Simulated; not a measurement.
# GaVFe2, a composed functional +U: a self-consistent calculation at fixed positions

Program: an electronic-structure code (development build), plane waves with its own PAW datasets. The cell is a known structure type with other elements put in, then strained and with its atoms displaced. It was generated, and needn't be a real material.

## Input

Lengths are in Å, energies in eV and positions fractional. Keys for the starting density, mixing and convergence are left out.

```yaml
crystal:
  lattice:
    - [0.057699, 2.833061, 2.767064]
    - [2.948942, 0.048822, 2.775941]
    - [2.926745, 2.81974, 0.07102]
  atoms:
    - { symbol: Ga, position: [0.039646, 0.004824, 0.977892] }
    - { symbol: V, position: [0.485985, 0.518326, 0.54398] }
    - { symbol: Fe, position: [0.263446, 0.251431, 0.266099] }
    - { symbol: Fe, position: [0.727367, 0.757443, 0.770847] }
kpoints:
  mp_grid: { grid: [6, 6, 6], shift: [0.5, 0.5, 0.5] }
magnetization:
  spin_polarized: false
scf:
  occupations: { method: gaussian, width: 0.1083 }
  lower_state_search: "off"
hamiltonian:
  pseudopotentials: { kind: paw }
  xc: { exchange: r2scan, correlation: pbe }
  hubbard:
    projectors: atomic
    sites:
      - { species: Fe, l: d, u_eff: 5.05 }
      - { species: V, l: d, u_eff: 2.91 }
basis:
  ecutwfc: 500
```

## Result

- Free energy: -15665.6053 eV per cell, -3916.4013 eV per atom (its zero depends on the PAW datasets)
- Energy extrapolated to zero smearing: -15665.6053 eV per cell
- Valence electrons: 58
- k-points at the start of the run: 108
- Spin: not polarised

Electrons near each atom are the smooth valence density's integral over a sphere (radii in Å: Ga 1.40, V 1.40, Fe 1.40). The spheres may overlap, only waves up to 11 Å⁻¹ are summed, and the values aren't ionic charges.

| Atom | Electrons |
|---|---|
| Ga 1 | 12.88 |
| V 2 | 12.71 |
| Fe 3 | 16.43 |
| Fe 4 | 16.43 |

Eigenvalues of the Hubbard occupation matrices (for one spin):

- V 2 3d: 0.29 0.31 0.57 0.58 0.59
- Fe 3 3d: 0.50 0.56 0.91 0.91 0.91
- Fe 4 3d: 0.51 0.55 0.91 0.91 0.92

Long-wave Fourier components of the smooth valence density, as the integral over the cell of the density times exp(-iG·r), in electrons:

| h k l | d, Å | Re | Im |
|---|---|---|---|
| 1 1 1 | 3.317 | 2.96 | 1.11 |
| 0 1 0 | 3.240 | 1.25 | 0.71 |
| 1 0 0 | 3.229 | -2.26 | -3.20 |
| 0 0 1 | 3.205 | 1.35 | 3.66 |
| 0 1 1 | 2.908 | -6.06 | 1.12 |
| 1 0 1 | 2.801 | -5.51 | -0.54 |
| 1 1 0 | 2.735 | -5.67 | -2.63 |
| 1 1 2 | 2.030 | 28.3 | -7.04 |
| 1 2 1 | 2.021 | 28.8 | -5.91 |
| 1 -1 0 | 2.006 | 29.0 | 0.58 |
| 2 1 1 | 1.979 | 28.0 | -5.19 |
| 1 0 -1 | 1.965 | 27.6 | 1.74 |
| 0 1 -1 | 1.935 | 28.1 | 1.15 |
| 1 2 2 | 1.761 | 1.93 | 3.03 |

This state isn't known to be the ground state. Spin polarisation was switched off, and a magnetic state may lie much lower.
